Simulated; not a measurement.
# Ca6N2P2, revPBE: a self-consistent calculation at fixed positions

Program: an electronic-structure code (development build), plane waves with its own PAW datasets. The cell is strained, with displaced atoms. It was generated, and needn't be a real material.

## Input

Lengths are in Å, energies in eV and positions fractional. Keys for the starting density, mixing and convergence are left out.

```yaml
crystal:
  lattice:
    - [9.752203, -0.083766, 0.093234]
    - [-0.041883, 4.673894, -0.026129]
    - [0.046617, -0.026129, 4.810229]
  atoms:
    - { symbol: Ca, position: [0.991684, 0.491551, 0.500485] }
    - { symbol: Ca, position: [0.493354, 0.517364, 0.508092] }
    - { symbol: Ca, position: [0.248519, 0.001694, 0.518101] }
    - { symbol: Ca, position: [0.746546, 0.992971, 0.505483] }
    - { symbol: Ca, position: [0.241992, 0.537208, 0.015149] }
    - { symbol: Ca, position: [0.750325, 0.503064, 0.022116] }
    - { symbol: "N", position: [0.250166, 0.521606, 0.496782] }
    - { symbol: "N", position: [0.752928, 0.521572, 0.511139] }
    - { symbol: P, position: [0.99892, 0.99936, 0.009299] }
    - { symbol: P, position: [0.507608, 0.02294, 0.983944] }
kpoints:
  mp_grid: { grid: [2, 4, 4], shift: [0.0, 0.0, 0.0] }
magnetization:
  spin_polarized: false
scf:
  occupations: { method: fermi_dirac, width: 0.0133 }
  lower_state_search: "off"
hamiltonian:
  pseudopotentials: { kind: paw }
  xc: revpbe
basis:
  ecutwfc: 420
```

## Result

- Free energy: -13215.6639 eV per cell, -1321.5664 eV per atom (its zero depends on the PAW datasets)
- Energy extrapolated to zero smearing: -13215.6639 eV per cell
- Valence electrons: 80
- k-points at the start of the run: 20
- Spin: not polarised

Electrons near each atom are the smooth valence density's integral over a sphere (radii in Å: Ca 1.40, N 1.02, P 1.39). The spheres may overlap, only waves up to 11 Å⁻¹ are summed, and the values aren't ionic charges.

| Atom | Electrons |
|---|---|
| Ca 1 | 8.53 |
| Ca 2 | 8.50 |
| Ca 3 | 8.60 |
| Ca 4 | 8.62 |
| Ca 5 | 8.54 |
| Ca 6 | 8.54 |
| N 7 | 4.82 |
| N 8 | 4.83 |
| P 9 | 4.28 |
| P 10 | 4.27 |

Long-wave Fourier components of the smooth valence density, as its integral over the cell times exp(-iG·r), in electrons:

| h k l | d, Å | Re | Im |
|---|---|---|---|
| 1 0 0 | 9.750 | 0.45 | 0.37 |
| 2 0 0 | 4.875 | -17.4 | 0.10 |
| 0 0 1 | 4.809 | -17.4 | 0.15 |
| 0 1 0 | 4.673 | -16.9 | 3.32 |
| 1 0 1 | 4.346 | 0.85 | -0.88 |
| 1 0 -1 | 4.281 | -0.08 | 0.94 |
| 1 -1 0 | 4.243 | -1.72 | 0.47 |
| 1 1 0 | 4.186 | 0.67 | -0.69 |
| 2 0 1 | 3.457 | 0.56 | -0.98 |
| 2 -1 0 | 3.403 | 0.08 | 1.50 |
| 2 0 -1 | 3.391 | 0.49 | -2.49 |
| 0 1 -1 | 3.370 | 0.27 | -2.32 |
| 2 1 0 | 3.345 | 0.10 | -4.08 |
| 0 1 1 | 3.334 | 0.43 | 1.49 |

This state isn't known to be the ground state.
